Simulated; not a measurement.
# WPt3, a composed functional: a self-consistent calculation at fixed positions

Program: an electronic-structure code (development build), plane waves with its own PAW datasets. The cell is a known structure type with other elements put in, at an estimated volume. It was generated, and needn't be a real material.

## Input

Lengths are in Å, energies in eV and positions fractional. Keys for the starting density, mixing and convergence are left out.

```yaml
crystal:
  lattice:
    - [0.0, 3.95495467, 0.0]
    - [3.95495467, 0.0, 0.0]
    - [1.97747733, 1.97747733, -4.00719585]
  atoms:
    - { symbol: W, position: [0.0, 0.0, 0.0] }
    - { symbol: Pt, position: [0.5, 0.5, 0.0] }
    - { symbol: Pt, position: [0.75, 0.25, 0.5] }
    - { symbol: Pt, position: [0.25, 0.75, 0.5] }
kpoints:
  mp_grid: { grid: [5, 5, 5], shift: [0.0, 0.0, 0.5] }
magnetization:
  spin_polarized: false
scf:
  occupations: { method: gaussian, width: 0.2636 }
  lower_state_search: "off"
hamiltonian:
  pseudopotentials: { kind: paw }
  xc: { exchange: { rpbe: 0.33, slater: 0.67 }, correlation: pbesol }
basis:
  ecutwfc: 420
```

## Result

- Free energy: -47063.4124 eV per cell, -11765.8531 eV per atom (its zero depends on the PAW datasets)
- Energy extrapolated to zero smearing: -47063.3549 eV per cell
- Valence electrons: 68
- k-points at the start of the run: 18
- Spin: not polarised

Electrons near each atom are the smooth valence density's integral over a sphere (radii in Å: W 1.40, Pt 1.40). The spheres may overlap, only waves up to 11 Å⁻¹ are summed, and the values aren't ionic charges.

| Atom | Electrons |
|---|---|
| W 1 | 12.29 |
| Pt 2 | 17.14 |
| Pt 3 | 17.11 |
| Pt 4 | 17.11 |

Long-wave Fourier components of the smooth valence density, as its integral over the cell times exp(-iG·r), in electrons:

| h k l | d, Å | Re | Im |
|---|---|---|---|
| 0 0 1 | 4.007 | -3.88 | 0.00 |
| 0 1 1 | 3.547 | -3.82 | 0.00 |
| 1 0 1 | 3.547 | -3.82 | 0.00 |
| 0 1 0 | 3.547 | -3.82 | 0.00 |
| 1 0 0 | 3.547 | -3.82 | 0.00 |
| 1 1 1 | 2.797 | -3.45 | 0.00 |
| 1 -1 0 | 2.797 | -3.45 | 0.00 |
| 1 1 2 | 2.293 | 28.5 | 0.00 |
| 1 1 0 | 2.293 | 28.5 | 0.00 |
| 1 -1 1 | 2.293 | 28.5 | 0.00 |
| 1 -1 -1 | 2.293 | 28.5 | 0.00 |
| 0 1 2 | 2.214 | -2.84 | 0.00 |
| 1 0 2 | 2.214 | -2.84 | 0.00 |
| 0 1 -1 | 2.214 | -2.84 | 0.00 |

This state isn't known to be the ground state.
